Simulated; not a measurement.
# Sn2Rb4Au7, a composed functional: a self-consistent calculation at fixed positions

Program: an electronic-structure code (development build), plane waves with its own PAW datasets. The cell is a slab in vacuum. It was generated, and needn't be a real material.

## Input

Lengths are in Å, energies in eV and positions fractional. Keys for the starting density, mixing and convergence are left out.

```yaml
crystal:
  lattice:
    - [6.680002, 0.0, 0.0]
    - [-3.449209, -9.753829, 0.0]
    - [0.0, 0.0, 15.481538]
  atoms:
    - { symbol: Sn, position: [0.312426, 0.354758, 0.10744] }
    - { symbol: Sn, position: [0.469183, 0.641048, 0.062371] }
    - { symbol: Rb, position: [0.429269, 0.560551, 0.337296] }
    - { symbol: Rb, position: [0.985497, 0.620386, 0.199502] }
    - { symbol: Au, position: [0.737708, 0.115013, 0.272342] }
    - { symbol: Au, position: [0.387219, 0.87444, 0.351408] }
    - { symbol: Au, position: [0.52003, 0.846156, 0.202738] }
    - { symbol: Au, position: [0.770342, 0.875926, 0.325677] }
    - { symbol: Au, position: [0.965501, 0.287508, 0.187962] }
    - { symbol: Au, position: [0.526986, 0.288834, 0.188104] }
    - { symbol: Au, position: [0.773274, 0.318839, 0.34477] }
    - { symbol: Rb, position: [0.62929, 0.036788, 0.01529] }
    - { symbol: Rb, position: [0.133355, 0.011144, 0.155924] }
kpoints:
  mp_grid: { grid: [3, 2, 1], shift: [0.0, 0.5, 0.0] }
magnetization:
  spin_polarized: false
scf:
  occupations: { method: fermi_dirac, width: 0.0429 }
  lower_state_search: "off"
hamiltonian:
  pseudopotentials: { kind: paw }
  xc:
    exchange: { pbe: { weight: 1.0, kappa: 1.133, mu: 0.1116 } }
    correlation: { pbe: { weight: 1.0, beta: 0.0825 } }
basis:
  ecutwfc: 420
```

## Result

- Free energy: -115387.7841 eV per cell, -8875.9834 eV per atom (its zero depends on the PAW datasets)
- Energy extrapolated to zero smearing: -115387.7577 eV per cell
- Valence electrons: 197
- k-points at the start of the run: 3
- Spin: not polarised

Electrons near each atom are the smooth valence density's integral over a sphere (radii in Å: Sn 1.40, Rb 1.40, Au 1.40). The spheres may overlap, only waves up to 11 Å⁻¹ are summed, and the values aren't ionic charges.

| Atom | Electrons |
|---|---|
| Sn 1 | 12.78 |
| Sn 2 | 12.09 |
| Rb 3 | 7.45 |
| Rb 4 | 7.46 |
| Au 5 | 18.21 |
| Au 6 | 17.85 |
| Au 7 | 17.95 |
| Au 8 | 17.92 |
| Au 9 | 18.10 |
| Au 10 | 18.11 |
| Au 11 | 17.95 |
| Rb 12 | 7.44 |
| Rb 13 | 7.48 |

Long-wave Fourier components of the smooth valence density, as its integral over the cell times exp(-iG·r), in electrons:

| h k l | d, Å | Re | Im |
|---|---|---|---|
| 0 0 1 | 15.482 | 21.7 | -155 |
| 0 1 0 | 9.754 | 19.4 | -17.1 |
| 0 1 1 | 8.252 | -28.5 | -29.9 |
| 0 1 -1 | 8.252 | 6.05 | 5.93 |
| 0 0 2 | 7.741 | -71.9 | -10.1 |
| 1 -1 0 | 6.341 | -29.1 | 45.0 |
| 1 0 0 | 6.298 | -42.6 | 31.7 |
| 0 1 2 | 6.063 | -39.8 | 35.5 |
| 0 1 -2 | 6.063 | 4.10 | -4.32 |
| 1 -1 1 | 5.868 | 49.3 | 35.4 |
| 1 -1 -1 | 5.868 | -14.9 | -18.7 |
| 1 0 1 | 5.834 | 19.5 | 9.65 |
| 1 0 -1 | 5.834 | -41.0 | -42.6 |
| 0 0 3 | 5.160 | 11.5 | 10.1 |

This state isn't known to be the ground state.
